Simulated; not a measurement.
# Sr2SbTeF6, r2SCAN: a self-consistent calculation at fixed positions

Program: an electronic-structure code (development build), plane waves with its own PAW datasets. The cell is a known structure type with other elements put in, at an estimated volume. It was generated, and needn't be a real material.

## Input

Lengths are in Å, energies in eV and positions fractional. Keys for the starting density, mixing and convergence are left out.

```yaml
crystal:
  lattice:
    - [0.0, 5.984891, 0.0]
    - [5.984891, 0.0, 0.0]
    - [2.992446, 2.992446, -4.353288]
  atoms:
    - { symbol: Sr, position: [0.258, 0.758, 0.484] }
    - { symbol: Sr, position: [0.758, 0.258, 0.484] }
    - { symbol: Sb, position: [0.001, 0.001, 0.998] }
    - { symbol: Te, position: [0.496, 0.496, 0.008] }
    - { symbol: F, position: [0.767, 0.767, 0.466] }
    - { symbol: F, position: [0.232, 0.232, 0.536] }
    - { symbol: F, position: [0.263, 0.263, 0.956] }
    - { symbol: F, position: [0.263, 0.781, 0.956] }
    - { symbol: F, position: [0.781, 0.781, 0.956] }
    - { symbol: F, position: [0.781, 0.263, 0.956] }
kpoints:
  mp_grid: { grid: [4, 4, 4], shift: [0.0, 0.0, 0.0] }
magnetization:
  spin_polarized: false
scf:
  occupations: { method: gaussian, width: 0.2106 }
  lower_state_search: "off"
hamiltonian:
  pseudopotentials: { kind: paw }
  xc: r2scan
basis:
  ecutwfc: 500
```

## Result

- Free energy: -25459.9837 eV per cell, -2545.9984 eV per atom (its zero depends on the PAW datasets)
- Energy extrapolated to zero smearing: -25459.9470 eV per cell
- Valence electrons: 93
- k-points at the start of the run: 13
- Spin: not polarised

Electrons near each atom are the smooth valence density's integral over a sphere (radii in Å: Sr 1.40, Sb 1.40, Te 1.40, F 0.96). The spheres may overlap, only waves up to 11 Å⁻¹ are summed, and the values aren't ionic charges.

| Atom | Electrons |
|---|---|
| Sr 1 | 7.96 |
| Sr 2 | 7.96 |
| Sb 3 | 13.70 |
| Te 4 | 14.39 |
| F 5 | 6.79 |
| F 6 | 6.81 |
| F 7 | 6.80 |
| F 8 | 6.80 |
| F 9 | 6.80 |
| F 10 | 6.80 |

Long-wave Fourier components of the smooth valence density, as its integral over the cell times exp(-iG·r), in electrons:

| h k l | d, Å | Re | Im |
|---|---|---|---|
| 0 1 0 | 4.932 | 1.74 | -0.63 |
| 1 0 0 | 4.932 | 1.74 | -0.63 |
| 1 0 1 | 4.932 | 1.74 | 0.63 |
| 0 1 1 | 4.932 | 1.74 | 0.63 |
| 0 0 1 | 4.353 | 22.3 | 5.00 |
| 1 1 1 | 4.232 | 23.0 | 0.00 |
| 1 -1 0 | 4.232 | 23.0 | 0.00 |
| 1 1 0 | 3.034 | 17.0 | -0.61 |
| 1 -1 1 | 3.034 | 17.0 | 0.61 |
| 1 -1 -1 | 3.034 | 17.0 | -0.61 |
| 1 1 2 | 3.034 | 17.0 | 0.61 |
| 0 2 1 | 2.992 | 16.7 | 0.00 |
| 2 0 1 | 2.992 | 16.7 | 0.00 |
| 0 1 -1 | 2.611 | -2.47 | -1.25 |

This state isn't known to be the ground state.
